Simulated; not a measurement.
# Tm4Hg2Pd4, r2SCAN: a self-consistent calculation at fixed positions

Program: an electronic-structure code (development build), plane waves with its own PAW datasets. The cell is a known structure type with other elements put in, then strained and with its atoms displaced. It was generated, and needn't be a real material.

## Input

Lengths are in Å, energies in eV and positions fractional. Keys for the starting density, mixing and convergence are left out.

```yaml
crystal:
  lattice:
    - [7.652449, 0.076869, 0.008774]
    - [0.076869, 7.688941, -0.03916]
    - [0.004089, -0.018253, 3.661756]
  atoms:
    - { symbol: Tm, position: [0.188786, 0.700377, 0.504761] }
    - { symbol: Tm, position: [0.364725, 0.174108, 0.511087] }
    - { symbol: Tm, position: [0.83665, 0.370594, 0.487529] }
    - { symbol: Tm, position: [0.632355, 0.850195, 0.482592] }
    - { symbol: Hg, position: [0.032548, 0.984161, 0.068308] }
    - { symbol: Hg, position: [0.51977, 0.511602, 0.963882] }
    - { symbol: Pd, position: [0.36055, 0.845583, 0.009139] }
    - { symbol: Pd, position: [0.103995, 0.351346, 0.000117] }
    - { symbol: Pd, position: [0.607077, 0.092615, 0.983542] }
    - { symbol: Pd, position: [0.866283, 0.63617, 0.978339] }
kpoints:
  mp_grid: { grid: [3, 3, 5], shift: [0.5, 0.5, 0.5] }
magnetization:
  spin_polarized: false
scf:
  occupations: { method: fermi_dirac }
  lower_state_search: standard
hamiltonian:
  pseudopotentials: { kind: paw }
  xc: r2scan
basis:
  ecutwfc: 500
```

## Result

- Free energy: -107292.2301 eV per cell, -10729.2230 eV per atom (its zero depends on the PAW datasets)
- Energy extrapolated to zero smearing: -107291.6117 eV per cell
- Valence electrons: 204
- k-points at the start of the run: 23
- Spin: not polarised

Electrons near each atom are the smooth valence density's integral over a sphere (radii in Å: Tm 1.40, Hg 1.40, Pd 1.40). The spheres may overlap, only waves up to 11 Å⁻¹ are summed, and the values aren't ionic charges.

| Atom | Electrons |
|---|---|
| Tm 1 | 21.06 |
| Tm 2 | 20.98 |
| Tm 3 | 20.95 |
| Tm 4 | 21.09 |
| Hg 5 | 18.65 |
| Hg 6 | 18.67 |
| Pd 7 | 17.72 |
| Pd 8 | 17.36 |
| Pd 9 | 17.56 |
| Pd 10 | 17.42 |

Long-wave Fourier components of the smooth valence density, as its integral over the cell times exp(-iG·r), in electrons:

| h k l | d, Å | Re | Im |
|---|---|---|---|
| 0 1 0 | 7.688 | 3.61 | 10.1 |
| 1 0 0 | 7.651 | -8.98 | -3.38 |
| 1 1 0 | 5.478 | -16.3 | -13.3 |
| 1 -1 0 | 5.369 | -23.7 | -7.67 |
| 0 2 0 | 3.844 | -7.47 | 10.3 |
| 2 0 0 | 3.826 | 5.71 | -5.73 |
| 0 0 1 | 3.662 | 11.1 | -1.87 |
| 1 2 0 | 3.463 | -12.8 | 33.2 |
| 2 1 0 | 3.453 | 21.0 | -25.7 |
| 1 -2 0 | 3.407 | 10.4 | 11.3 |
| 2 -1 0 | 3.398 | -7.93 | -5.02 |
| 0 1 -1 | 3.319 | -1.35 | 11.5 |
| 1 0 1 | 3.306 | 6.32 | -7.61 |
| 1 0 -1 | 3.300 | 7.10 | 8.39 |

This state isn't known to be the ground state.
